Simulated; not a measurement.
# Pt2Cu2As2Se4, r2SCAN: a self-consistent calculation at fixed positions

Program: an electronic-structure code (development build), plane waves with its own PAW datasets. The cell is a known structure type with other elements put in, then strained and with its atoms displaced. It was generated, and needn't be a real material.

## Input

Lengths are in Å, energies in eV and positions fractional. Keys for the starting density, mixing and convergence are left out.

```yaml
crystal:
  lattice:
    - [-5.805093, -0.051334, 0.049255]
    - [-0.031613, 0.135705, 3.898504]
    - [0.053826, 8.146175, 2.236053]
  atoms:
    - { symbol: Pt, position: [0.759974, 0.842919, 0.358043] }
    - { symbol: Pt, position: [0.258028, 0.254509, 0.64611] }
    - { symbol: Cu, position: [0.739433, 0.596446, 0.931984] }
    - { symbol: Cu, position: [0.222884, 0.519699, 0.100641] }
    - { symbol: As, position: [0.103474, 0.795629, 0.470468] }
    - { symbol: As, position: [0.63567, 0.319157, 0.552848] }
    - { symbol: Se, position: [0.336232, 0.693117, 0.817081] }
    - { symbol: Se, position: [0.827733, 0.402513, 0.200624] }
    - { symbol: Se, position: [0.374624, 0.990813, 0.241574] }
    - { symbol: Se, position: [0.823549, 0.200491, 0.746654] }
kpoints:
  mp_grid: { grid: [3, 5, 3], shift: [0.0, 0.5, 0.0] }
magnetization:
  spin_polarized: false
scf:
  occupations: { method: methfessel_paxton, width: 0.0309 }
  lower_state_search: "off"
hamiltonian:
  pseudopotentials: { kind: paw }
  xc: r2scan
basis:
  ecutwfc: 500
```

## Result

- Free energy: -69975.7733 eV per cell, -6997.5773 eV per atom (its zero depends on the PAW datasets)
- Energy extrapolated to zero smearing: -69975.7730 eV per cell
- Valence electrons: 168
- k-points at the start of the run: 23
- Spin: not polarised

Electrons near each atom are the smooth valence density's integral over a sphere (radii in Å: Pt 1.40, Cu 1.40, As 1.40, Se 1.40). The spheres may overlap, only waves up to 11 Å⁻¹ are summed, and the values aren't ionic charges.

| Atom | Electrons |
|---|---|
| Pt 1 | 17.69 |
| Pt 2 | 17.40 |
| Cu 3 | 18.66 |
| Cu 4 | 18.71 |
| As 5 | 14.60 |
| As 6 | 15.20 |
| Se 7 | 15.38 |
| Se 8 | 15.59 |
| Se 9 | 15.33 |
| Se 10 | 15.87 |

Long-wave Fourier components of the smooth valence density, as its integral over the cell times exp(-iG·r), in electrons:

| h k l | d, Å | Re | Im |
|---|---|---|---|
| 0 0 1 | 8.062 | -5.08 | -1.57 |
| 1 0 0 | 5.804 | -0.57 | 5.08 |
| 1 0 -1 | 4.752 | -4.11 | 3.17 |
| 1 0 1 | 4.670 | -0.68 | -6.50 |
| 0 0 2 | 4.031 | -14.6 | -5.81 |
| 0 1 1 | 3.845 | -15.3 | 5.94 |
| 0 1 0 | 3.723 | -22.1 | 2.93 |
| 1 0 -2 | 3.340 | 33.6 | 3.92 |
| 1 0 2 | 3.283 | -23.3 | 1.01 |
| 0 1 2 | 3.263 | -66.5 | 34.0 |
| 1 1 1 | 3.224 | -4.76 | 6.41 |
| 1 -1 -1 | 3.186 | 2.31 | 6.95 |
| 1 1 0 | 3.164 | 5.57 | -4.42 |
| 1 -1 0 | 3.104 | -14.9 | -6.97 |

This state isn't known to be the ground state.
